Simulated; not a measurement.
# P4In2, a composed functional: a self-consistent calculation at fixed positions

Program: an electronic-structure code (development build), plane waves with its own PAW datasets. The cell is a known structure type with other elements put in, at an estimated volume. It was generated, and needn't be a real material.

## Input

Lengths are in Å, energies in eV and positions fractional. Keys for the starting density, mixing and convergence are left out.

```yaml
crystal:
  lattice:
    - [0.0, 3.276593, 0.0]
    - [4.434848, -1.638296, 0.0]
    - [-0.663645, 1.638296, -6.67372]
  atoms:
    - { symbol: P, position: [0.6017, 0.8029, 0.5995] }
    - { symbol: P, position: [0.3983, 0.1971, 0.4005] }
    - { symbol: P, position: [0.1437, 0.2586, 0.9712] }
    - { symbol: P, position: [0.8563, 0.7414, 0.0288] }
    - { symbol: In, position: [0.8426, 0.3894, 0.7042] }
    - { symbol: In, position: [0.1574, 0.6106, 0.2958] }
kpoints:
  mp_grid: { grid: [6, 4, 3], shift: [0.0, 0.5, 0.5] }
magnetization:
  spin_polarized: false
scf:
  occupations: { method: fermi_dirac }
  lower_state_search: "off"
hamiltonian:
  pseudopotentials: { kind: paw }
  xc: { exchange: r2scan, correlation: pbe }
basis:
  ecutwfc: 500
```

## Result

- Free energy: -14254.7644 eV per cell, -2375.7941 eV per atom (its zero depends on the PAW datasets)
- Energy extrapolated to zero smearing: -14254.7126 eV per cell
- Valence electrons: 46
- k-points at the start of the run: 36
- Spin: not polarised

Electrons near each atom are the smooth valence density's integral over a sphere (radii in Å: P 1.39, In 1.40). The spheres may overlap, only waves up to 11 Å⁻¹ are summed, and the values aren't ionic charges.

| Atom | Electrons |
|---|---|
| P 1 | 4.62 |
| P 2 | 4.62 |
| P 3 | 4.68 |
| P 4 | 4.68 |
| In 5 | 11.81 |
| In 6 | 11.81 |

Long-wave Fourier components of the smooth valence density, as its integral over the cell times exp(-iG·r), in electrons:

| h k l | d, Å | Re | Im |
|---|---|---|---|
| 0 0 1 | 6.674 | -5.06 | 0.00 |
| 0 1 0 | 4.413 | -13.3 | 0.00 |
| 0 1 -1 | 3.861 | -6.87 | 0.00 |
| 0 1 1 | 3.524 | 10.9 | 0.00 |
| 0 0 2 | 3.337 | -8.40 | 0.00 |
| 1 -1 1 | 3.016 | 7.64 | 0.00 |
| 1 0 0 | 3.016 | 7.64 | 0.00 |
| 1 -1 0 | 2.971 | -10.7 | 0.00 |
| 1 0 1 | 2.971 | -10.7 | 0.00 |
| 0 1 -2 | 2.798 | 10.4 | 0.00 |
| 1 0 -1 | 2.570 | 11.8 | 0.00 |
| 1 -1 2 | 2.570 | 11.8 | 0.00 |
| 0 1 2 | 2.543 | 6.72 | 0.00 |
| 1 -1 -1 | 2.488 | 2.29 | 0.00 |

This state isn't known to be the ground state.
